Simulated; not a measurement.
# SmO6KBa2, PBE: a self-consistent calculation at fixed positions

Program: an electronic-structure code (development build), plane waves with its own PAW datasets. The cell is a known structure type with other elements put in, at an estimated volume. It was generated, and needn't be a real material.

## Input

Lengths are in Å, energies in eV and positions fractional. Keys for the starting density, mixing and convergence are left out.

```yaml
crystal:
  lattice:
    - [0.0, 6.31526208, 0.0]
    - [6.31526208, 0.0, 0.0]
    - [3.15763155, 3.15763155, -4.4812812]
  atoms:
    - { symbol: Sm, position: [0.5, 0.5, 0.0], spin: 5.0 }
    - { symbol: O, position: [0.232, 0.232, 0.536] }
    - { symbol: O, position: [0.768, 0.768, 0.464] }
    - { symbol: K, position: [0.0, 0.0, 0.0] }
    - { symbol: Ba, position: [0.75, 0.25, 0.5] }
    - { symbol: Ba, position: [0.25, 0.75, 0.5] }
    - { symbol: O, position: [0.2341, 0.2341, 0.0] }
    - { symbol: O, position: [0.2341, 0.7659, 0.0] }
    - { symbol: O, position: [0.7659, 0.7659, 0.0] }
    - { symbol: O, position: [0.7659, 0.2341, 0.0] }
kpoints:
  mp_grid: { grid: [4, 4, 4], shift: [0.0, 0.0, 0.5] }
magnetization:
  spin_polarized: true
scf:
  occupations: { method: fermi_dirac, width: 0.0303 }
hamiltonian:
  pseudopotentials: { kind: paw }
  xc: pbe
total_charge: -1
basis:
  ecutwfc: 420
```

## Result

- Free energy: -25076.9764 eV per cell, -2507.6976 eV per atom (its zero depends on the PAW datasets)
- Energy extrapolated to zero smearing: -25076.9630 eV per cell
- Valence electrons: 82
- k-points at the start of the run: 11
- Spin: collinear
- Total spin moment of the cell: about 4.4 μB

Electrons near each atom are the smooth valence density's integral over a sphere (radii in Å: Sm 1.40, O 0.95, K 1.40, Ba 1.40). The spheres may overlap, only waves up to 11 Å⁻¹ are summed, and the values aren't ionic charges. The spin moments are the program's own, from other spheres that don't overlap.

| Atom | Electrons | Spin moment, μB |
|---|---|---|
| Sm 1 | 13.79 | 4.90 |
| O 2 | 5.52 | 0.15 |
| O 3 | 5.52 | 0.15 |
| K 4 | 8.87 | 0.00 |
| Ba 5 | 7.32 | 0.01 |
| Ba 6 | 7.32 | 0.01 |
| O 7 | 5.52 | -0.25 |
| O 8 | 5.52 | -0.25 |
| O 9 | 5.52 | -0.25 |
| O 10 | 5.52 | -0.25 |

Long-wave Fourier components of the smooth valence density, as its integral over the cell times exp(-iG·r), in electrons:

| h k l | d, Å | Re | Im |
|---|---|---|---|
| 0 1 0 | 5.162 | -1.78 | 0.00 |
| 0 1 1 | 5.162 | -1.78 | 0.00 |
| 1 0 1 | 5.162 | -1.78 | 0.00 |
| 1 0 0 | 5.162 | -1.78 | 0.00 |
| 0 0 1 | 4.481 | 17.9 | 0.00 |
| 1 1 1 | 4.466 | 17.8 | 0.00 |
| 1 -1 0 | 4.466 | 17.8 | 0.00 |
| 1 1 2 | 3.163 | 12.9 | 0.00 |
| 1 -1 1 | 3.163 | 12.9 | 0.00 |
| 1 -1 -1 | 3.163 | 12.9 | 0.00 |
| 1 1 0 | 3.163 | 12.9 | 0.00 |
| 0 2 1 | 3.158 | 12.8 | 0.00 |
| 2 0 1 | 3.158 | 12.8 | 0.00 |
| 1 0 2 | 2.701 | -4.35 | 0.00 |

This state isn't known to be the ground state. An open f shell has many self-consistent states, and a run often ends in a higher one.
